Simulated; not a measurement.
# Sn2Rb2Br6, PBEsol: a self-consistent calculation at fixed positions

Program: an electronic-structure code (development build), plane waves with its own PAW datasets. The cell is a known structure type with other elements put in, then strained and with its atoms displaced. It was generated, and needn't be a real material.

## Input

Lengths are in Å, energies in eV and positions fractional. Keys for the starting density, mixing and convergence are left out.

```yaml
crystal:
  lattice:
    - [7.784092, 0.126756, -0.056944]
    - [-3.782272, 6.456464, 0.011502]
    - [-0.048273, -0.016611, 6.563994]
  atoms:
    - { symbol: Sn, position: [0.986668, 0.997196, 0.983443] }
    - { symbol: Sn, position: [0.9799, 0.980293, 0.487022] }
    - { symbol: Rb, position: [0.345485, 0.673285, 0.756959] }
    - { symbol: Rb, position: [0.665275, 0.325106, 0.248919] }
    - { symbol: Br, position: [0.14705, 0.333995, 0.250824] }
    - { symbol: Br, position: [0.841624, 0.135678, 0.741453] }
    - { symbol: Br, position: [0.662239, 0.837347, 0.264047] }
    - { symbol: Br, position: [0.843531, 0.654674, 0.756631] }
    - { symbol: Br, position: [0.169026, 0.843382, 0.227799] }
    - { symbol: Br, position: [0.321983, 0.174947, 0.748195] }
kpoints:
  mp_grid: { grid: [3, 3, 3], shift: [0.0, 0.5, 0.5] }
magnetization:
  spin_polarized: false
scf:
  occupations: { method: fermi_dirac }
  lower_state_search: "off"
hamiltonian:
  pseudopotentials: { kind: paw }
  xc: pbesol
basis:
  ecutwfc: 420
```

## Result

- Free energy: -34761.4418 eV per cell, -3476.1442 eV per atom (its zero depends on the PAW datasets)
- Energy extrapolated to zero smearing: -34761.4417 eV per cell
- Valence electrons: 88
- k-points at the start of the run: 14
- Spin: not polarised

Electrons near each atom are the smooth valence density's integral over a sphere (radii in Å: Sn 1.40, Rb 1.40, Br 1.40). The spheres may overlap, only waves up to 11 Å⁻¹ are summed, and the values aren't ionic charges.

| Atom | Electrons |
|---|---|
| Sn 1 | 12.38 |
| Sn 2 | 12.34 |
| Rb 3 | 7.42 |
| Rb 4 | 7.42 |
| Br 5 | 6.10 |
| Br 6 | 6.27 |
| Br 7 | 6.14 |
| Br 8 | 6.13 |
| Br 9 | 6.13 |
| Br 10 | 6.10 |

Long-wave Fourier components of the smooth valence density, as its integral over the cell times exp(-iG·r), in electrons:

| h k l | d, Å | Re | Im |
|---|---|---|---|
| 1 0 0 | 6.780 | 23.7 | 2.40 |
| 1 -1 0 | 6.585 | 23.3 | 1.98 |
| 0 0 1 | 6.563 | 0.48 | 0.23 |
| 0 1 0 | 6.517 | 24.0 | 1.72 |
| 1 0 -1 | 4.752 | -2.22 | -1.89 |
| 1 0 1 | 4.680 | 3.03 | -1.28 |
| 1 -1 -1 | 4.672 | 1.74 | -2.82 |
| 0 1 -1 | 4.636 | 2.64 | -0.37 |
| 1 -1 1 | 4.626 | -2.93 | 1.72 |
| 0 1 1 | 4.614 | -3.10 | -0.21 |
| 2 -1 0 | 3.890 | 21.8 | 2.05 |
| 1 1 0 | 3.848 | 21.5 | 2.72 |
| 1 -2 0 | 3.741 | 21.9 | 1.43 |
| 2 0 0 | 3.390 | 4.09 | 3.71 |

This state isn't known to be the ground state.
